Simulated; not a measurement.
# I2F6Rb2Sb2, r2SCAN: a self-consistent calculation at fixed positions

Program: an electronic-structure code (development build), plane waves with its own PAW datasets. The cell is a known structure type with other elements put in, then strained and with its atoms displaced. It was generated, and needn't be a real material.

## Input

Lengths are in Å, energies in eV and positions fractional. Keys for the starting density, mixing and convergence are left out.

```yaml
crystal:
  lattice:
    - [7.914921, 0.044544, 0.070883]
    - [-1.053574, 4.463605, 0.128889]
    - [-3.057253, -2.253381, 7.946343]
  atoms:
    - { symbol: I, position: [0.779736, 0.423507, 0.07671] }
    - { symbol: I, position: [0.231452, 0.515183, 0.920655] }
    - { symbol: F, position: [0.438704, 0.417413, 0.320228] }
    - { symbol: F, position: [0.569525, 0.589687, 0.683685] }
    - { symbol: Rb, position: [0.702388, 0.016812, 0.350108] }
    - { symbol: Rb, position: [0.320703, 0.964774, 0.667221] }
    - { symbol: Sb, position: [0.146069, 0.296473, 0.211063] }
    - { symbol: Sb, position: [0.830941, 0.675575, 0.787594] }
    - { symbol: F, position: [0.129355, 0.29411, 0.408774] }
    - { symbol: F, position: [0.888741, 0.714151, 0.608013] }
    - { symbol: F, position: [0.248511, 0.77042, 0.318321] }
    - { symbol: F, position: [0.779013, 0.253893, 0.704184] }
kpoints:
  mp_grid: { grid: [3, 4, 3], shift: [0.5, 0.5, 0.0] }
magnetization:
  spin_polarized: false
scf:
  occupations: { method: cold, width: 0.0393 }
  lower_state_search: "off"
hamiltonian:
  pseudopotentials: { kind: paw }
  xc: r2scan
basis:
  ecutwfc: 500
```

## Result

- Free energy: -39476.9503 eV per cell, -3289.7459 eV per atom (its zero depends on the PAW datasets)
- Energy extrapolated to zero smearing: -39476.9503 eV per cell
- Valence electrons: 124
- k-points at the start of the run: 18
- Spin: not polarised

Electrons near each atom are the smooth valence density's integral over a sphere (radii in Å: I 1.40, F 0.96, Rb 1.40, Sb 1.40). The spheres may overlap, only waves up to 11 Å⁻¹ are summed, and the values aren't ionic charges.

| Atom | Electrons |
|---|---|
| I 1 | 15.19 |
| I 2 | 15.17 |
| F 3 | 6.72 |
| F 4 | 6.79 |
| Rb 5 | 7.45 |
| Rb 6 | 7.46 |
| Sb 7 | 13.40 |
| Sb 8 | 13.89 |
| F 9 | 6.84 |
| F 10 | 6.84 |
| F 11 | 6.72 |
| F 12 | 6.81 |

Long-wave Fourier components of the smooth valence density, as its integral over the cell times exp(-iG·r), in electrons:

| h k l | d, Å | Re | Im |
|---|---|---|---|
| 0 0 1 | 8.039 | 4.25 | 1.65 |
| 1 0 0 | 7.115 | 12.2 | 0.78 |
| 1 0 -1 | 6.786 | 25.4 | 1.84 |
| 1 0 1 | 4.530 | -11.6 | 0.30 |
| 0 1 0 | 4.341 | -34.1 | -4.49 |
| 1 -1 0 | 4.310 | 2.07 | 2.96 |
| 1 0 -2 | 4.279 | -20.0 | 0.57 |
| 0 1 -1 | 4.272 | 3.10 | -2.20 |
| 0 0 2 | 4.019 | -22.7 | 1.79 |
| 2 0 -1 | 3.850 | 4.16 | 2.66 |
| 1 -1 1 | 3.805 | 8.31 | 1.83 |
| 1 -1 -1 | 3.792 | -25.4 | 0.43 |
| 2 0 0 | 3.558 | -39.6 | 3.12 |
| 1 1 -1 | 3.535 | 1.14 | 2.20 |

This state isn't known to be the ground state.
